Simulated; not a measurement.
# CoTi7O16, r2SCAN +U: a self-consistent calculation at fixed positions

Program: an electronic-structure code (development build), plane waves with its own PAW datasets. The cell is a crystal's, with a point defect. It was generated, and needn't be a real material.

## Input

Lengths are in Å, energies in eV and positions fractional. Keys for the starting density, mixing and convergence are left out.

```yaml
crystal:
  lattice:
    - [4.6092922, 4.6092922, 0.0]
    - [-4.6092922, 4.6092922, 0.0]
    - [0.0, 0.0, 5.94598693]
  atoms:
    - { symbol: Co, position: [0.0, 0.0, 0.0], spin: 5.0 }
    - { symbol: Ti, position: [0.0, 0.0, 0.5] }
    - { symbol: Ti, position: [0.5, 0.5, 0.0] }
    - { symbol: Ti, position: [0.5, 0.5, 0.5] }
    - { symbol: Ti, position: [0.5, 0.0, 0.25] }
    - { symbol: Ti, position: [0.5, 0.0, 0.75] }
    - { symbol: Ti, position: [0.0, 0.5, 0.25] }
    - { symbol: Ti, position: [0.0, 0.5, 0.75] }
    - { symbol: O, position: [0.304, 0.0, 0.0] }
    - { symbol: O, position: [0.304, 0.0, 0.5] }
    - { symbol: O, position: [0.804, 0.5, 0.0] }
    - { symbol: O, position: [0.804, 0.5, 0.5] }
    - { symbol: O, position: [0.696, 0.0, 0.0] }
    - { symbol: O, position: [0.696, 0.0, 0.5] }
    - { symbol: O, position: [0.196, 0.5, 0.0] }
    - { symbol: O, position: [0.196, 0.5, 0.5] }
    - { symbol: O, position: [0.5, 0.696, 0.25] }
    - { symbol: O, position: [0.5, 0.696, 0.75] }
    - { symbol: O, position: [0.0, 0.196, 0.25] }
    - { symbol: O, position: [0.0, 0.196, 0.75] }
    - { symbol: O, position: [0.5, 0.304, 0.25] }
    - { symbol: O, position: [0.5, 0.304, 0.75] }
    - { symbol: O, position: [0.0, 0.804, 0.25] }
    - { symbol: O, position: [0.0, 0.804, 0.75] }
kpoints:
  mp_grid: { grid: [3, 3, 3], shift: [0.5, 0.5, 0.5] }
magnetization:
  spin_polarized: true
scf:
  occupations: { method: fermi_dirac, width: 0.0662 }
hamiltonian:
  pseudopotentials: { kind: paw }
  xc: r2scan
  hubbard:
    projectors: all-electron-ortho-atomic
    sites: [{ species: Co, l: d, u_eff: 5.23 }]
basis:
  ecutwfc: 500
```

## Result

- Free energy: -31787.1088 eV per cell, -1324.4629 eV per atom (its zero depends on the PAW datasets)
- Energy extrapolated to zero smearing: -31787.0802 eV per cell
- Valence electrons: 197
- k-points at the start of the run: 14 (the crystal's symmetry wasn't imposed)
- Spin: collinear
- Total spin moment of the cell: about 1.2 μB

Electrons near each atom are the smooth valence density's integral over a sphere (radii in Å: Co 1.39, Ti 1.40, O 0.95). The spheres may overlap, only waves up to 11 Å⁻¹ are summed, and the values aren't ionic charges. The spin moments are the program's own, from other spheres that don't overlap.

| Atom | Electrons | Spin moment, μB |
|---|---|---|
| Co 1 | 17.09 | 2.01 |
| Ti 2 | 11.80 | 0.03 |
| Ti 3 | 11.78 | 0.00 |
| Ti 4 | 11.80 | 0.01 |
| Ti 5 | 11.79 | 0.02 |
| Ti 6 | 11.79 | 0.02 |
| Ti 7 | 11.79 | 0.01 |
| Ti 8 | 11.79 | 0.01 |
| O 9 | 5.73 | -0.10 |
| O 10 | 5.78 | -0.03 |
| O 11 | 5.78 | -0.02 |
| O 12 | 5.78 | -0.04 |
| O 13 | 5.73 | -0.10 |
| O 14 | 5.78 | -0.03 |
| O 15 | 5.78 | -0.02 |
| O 16 | 5.78 | -0.04 |
| O 17 | 5.79 | -0.01 |
| O 18 | 5.79 | -0.01 |
| O 19 | 5.72 | -0.16 |
| O 20 | 5.72 | -0.16 |
| O 21 | 5.79 | -0.01 |
| O 22 | 5.79 | -0.01 |
| O 23 | 5.72 | -0.16 |
| O 24 | 5.72 | -0.16 |

Eigenvalues of the Hubbard occupation matrices (spin up; spin down):

- Co 1 3d: 0.72 0.87 1.00 1.00 1.00; 0.06 0.17 0.21 0.99 0.99

Long-wave Fourier components of the smooth valence density, as its integral over the cell times exp(-iG·r), in electrons:

| h k l | d, Å | Re | Im |
|---|---|---|---|
| 1 0 0 | 6.519 | 5.18 | 0.00 |
| 0 1 0 | 6.519 | 5.22 | 0.00 |
| 0 0 1 | 5.946 | 5.25 | 0.00 |
| 1 -1 0 | 4.609 | 5.26 | 0.00 |
| 1 1 0 | 4.609 | 5.26 | 0.00 |
| 0 1 1 | 4.393 | 5.25 | 0.00 |
| 0 1 -1 | 4.393 | 5.25 | 0.00 |
| 1 0 1 | 4.393 | 5.30 | 0.00 |
| 1 0 -1 | 4.393 | 5.30 | 0.00 |
| 1 -1 1 | 3.643 | 5.26 | 0.00 |
| 1 -1 -1 | 3.643 | 5.25 | 0.00 |
| 1 1 1 | 3.643 | 5.26 | 0.00 |
| 1 1 -1 | 3.643 | 5.26 | 0.00 |
| 2 0 0 | 3.259 | 73.6 | 0.00 |

This state isn't known to be the ground state.
